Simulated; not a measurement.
# KNdS2, r2SCAN +U: a self-consistent calculation at fixed positions

Program: an electronic-structure code (development build), plane waves with its own PAW datasets. The cell is strained, with displaced atoms. It was generated, and needn't be a real material.

## Input

Lengths are in Å, energies in eV and positions fractional. Keys for the starting density, mixing and convergence are left out.

```yaml
crystal:
  lattice:
    - [4.172554, -0.029572, 0.018092]
    - [-2.111887, 3.698571, -0.03508]
    - [-2.063085, 1.189997, 7.454663]
  atoms:
    - { symbol: K, position: [0.073592, 0.087158, 0.022876] }
    - { symbol: Nd, position: [0.541699, 0.539084, 0.490717] }
    - { symbol: S, position: [0.393664, 0.86305, 0.714308] }
    - { symbol: S, position: [0.774571, 0.217669, 0.280689] }
kpoints:
  mp_grid: { grid: [5, 5, 3], shift: [0.5, 0.0, 0.0] }
magnetization:
  spin_polarized: true
scf:
  occupations: { method: fermi_dirac }
hamiltonian:
  pseudopotentials: { kind: paw }
  xc: r2scan
  hubbard:
    projectors: all-electron-ortho-atomic
    sites: [{ species: Nd, l: f, u: 4.99, j: 0.78 }]
basis:
  ecutwfc: 500
```

## Result

- Free energy: -10708.2589 eV per cell, -2677.0647 eV per atom (its zero depends on the PAW datasets)
- Energy extrapolated to zero smearing: -10708.2589 eV per cell
- Valence electrons: 35
- k-points at the start of the run: 38
- Spin: collinear
- Total spin moment of the cell: about 3.0 μB

Electrons near each atom are the smooth valence density's integral over a sphere (radii in Å: K 1.40, Nd 1.40, S 1.32). The spheres may overlap, only waves up to 11 Å⁻¹ are summed, and the values aren't ionic charges. The spin moments are the program's own, from other spheres that don't overlap.

| Atom | Electrons | Spin moment, μB |
|---|---|---|
| K 1 | 7.86 | 0.00 |
| Nd 2 | 11.33 | 2.98 |
| S 3 | 5.33 | -0.03 |
| S 4 | 5.40 | -0.03 |

Eigenvalues of the Hubbard occupation matrices (spin up; spin down):

- Nd 2 4f: 0.00 0.01 0.01 0.02 1.00 1.00 1.00; 0.00 0.00 0.00 0.00 0.01 0.01 0.02

Long-wave Fourier components of the smooth valence density, as its integral over the cell times exp(-iG·r), in electrons:

| h k l | d, Å | Re | Im |
|---|---|---|---|
| 0 0 1 | 7.472 | -6.30 | -1.82 |
| 0 0 2 | 3.736 | 7.06 | -0.95 |
| 0 1 0 | 3.643 | 0.45 | -1.96 |
| 1 -1 -1 | 3.596 | -1.28 | 1.62 |
| 1 0 0 | 3.563 | -4.55 | 0.73 |
| 1 -1 0 | 3.487 | 6.80 | 2.22 |
| 0 1 1 | 3.485 | 5.46 | -3.52 |
| 1 0 -1 | 3.435 | 7.78 | -1.26 |
| 0 1 -1 | 3.098 | 15.5 | -5.23 |
| 1 -1 -2 | 3.040 | 16.3 | -0.61 |
| 1 0 1 | 3.035 | 15.5 | -6.93 |
| 1 -1 1 | 2.852 | 0.14 | -0.91 |
| 0 1 2 | 2.826 | -2.88 | -2.74 |
| 1 0 -2 | 2.811 | 1.97 | -0.44 |

This state isn't known to be the ground state. An open f shell has many self-consistent states, and a run often ends in a higher one.
